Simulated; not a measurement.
# Ba2O6MnW, PBE +U: a self-consistent calculation at fixed positions

Program: an electronic-structure code (development build), plane waves with its own PAW datasets. The cell is strained, with displaced atoms. It was generated, and needn't be a real material.

## Input

Lengths are in Å, energies in eV and positions fractional. Keys for the starting density, mixing and convergence are left out.

```yaml
crystal:
  lattice:
    - [-0.095604, 4.158811, 4.15928]
    - [4.064782, -0.041376, 4.105052]
    - [4.094225, 4.134025, -0.070818]
  atoms:
    - { symbol: Ba, position: [0.236557, 0.259644, 0.254541] }
    - { symbol: Ba, position: [0.766284, 0.773201, 0.724439] }
    - { symbol: O, position: [0.737842, 0.261767, 0.247902] }
    - { symbol: O, position: [0.240718, 0.747485, 0.243714] }
    - { symbol: O, position: [0.261725, 0.753583, 0.747143] }
    - { symbol: O, position: [0.737625, 0.275556, 0.726758] }
    - { symbol: O, position: [0.232379, 0.261953, 0.77057] }
    - { symbol: O, position: [0.763423, 0.716453, 0.254102] }
    - { symbol: Mn, position: [0.984421, 0.005611, 0.983054] }
    - { symbol: W, position: [0.485994, 0.480325, 0.500284] }
kpoints:
  mp_grid: { grid: [4, 4, 4], shift: [0.0, 0.0, 0.0] }
magnetization:
  spin_polarized: true
scf:
  occupations: { method: tetrahedron }
hamiltonian:
  pseudopotentials: { kind: paw }
  xc: pbe
  hubbard:
    projectors: all-electron-ortho-atomic
    sites:
      - { species: Mn, l: d, u_eff: 3.13 }
      - { species: W, l: d, u_eff: 2.58 }
basis:
  ecutwfc: 420
```

## Result

- Free energy: -29591.7824 eV per cell, -2959.1782 eV per atom (its zero depends on the PAW datasets)
- Valence electrons: 85
- k-points at the start of the run: 36
- Spin: collinear
- Total spin moment of the cell: about 5.0 μB

Electrons near each atom are the smooth valence density's integral over a sphere (radii in Å: Ba 1.40, O 0.95, Mn 1.40, W 1.40). The spheres may overlap, only waves up to 11 Å⁻¹ are summed, and the values aren't ionic charges. The spin moments are the program's own, from other spheres that don't overlap.

| Atom | Electrons | Spin moment, μB |
|---|---|---|
| Ba 1 | 7.38 | 0.00 |
| Ba 2 | 7.38 | 0.00 |
| O 3 | 5.69 | 0.01 |
| O 4 | 5.64 | 0.01 |
| O 5 | 5.65 | 0.02 |
| O 6 | 5.69 | 0.02 |
| O 7 | 5.68 | 0.01 |
| O 8 | 5.64 | 0.03 |
| Mn 9 | 14.40 | 3.98 |
| W 10 | 12.59 | 0.12 |

Long-wave Fourier components of the smooth valence density, as the integral over the cell of the density times exp(-iG·r), in electrons:

| h k l | d, Å | Re | Im |
|---|---|---|---|
| 1 0 0 | 4.864 | 3.60 | 0.32 |
| 0 0 1 | 4.825 | 1.01 | 1.15 |
| 0 1 0 | 4.779 | 0.13 | -1.62 |
| 1 1 1 | 4.716 | 1.62 | 0.15 |
| 1 0 1 | 4.167 | 20.8 | 0.43 |
| 1 1 0 | 4.166 | 20.9 | 2.56 |
| 0 1 1 | 4.125 | 20.7 | 2.87 |
| 1 0 -1 | 2.977 | 15.0 | -0.86 |
| 1 -1 0 | 2.955 | 14.7 | -0.44 |
| 0 1 -1 | 2.953 | 14.9 | -2.09 |
| 2 1 1 | 2.940 | 14.1 | 2.56 |
| 1 1 2 | 2.908 | 14.1 | 2.21 |
| 1 2 1 | 2.888 | 14.1 | 2.88 |
| 2 1 0 | 2.532 | 1.73 | -0.06 |

This state isn't known to be the ground state.
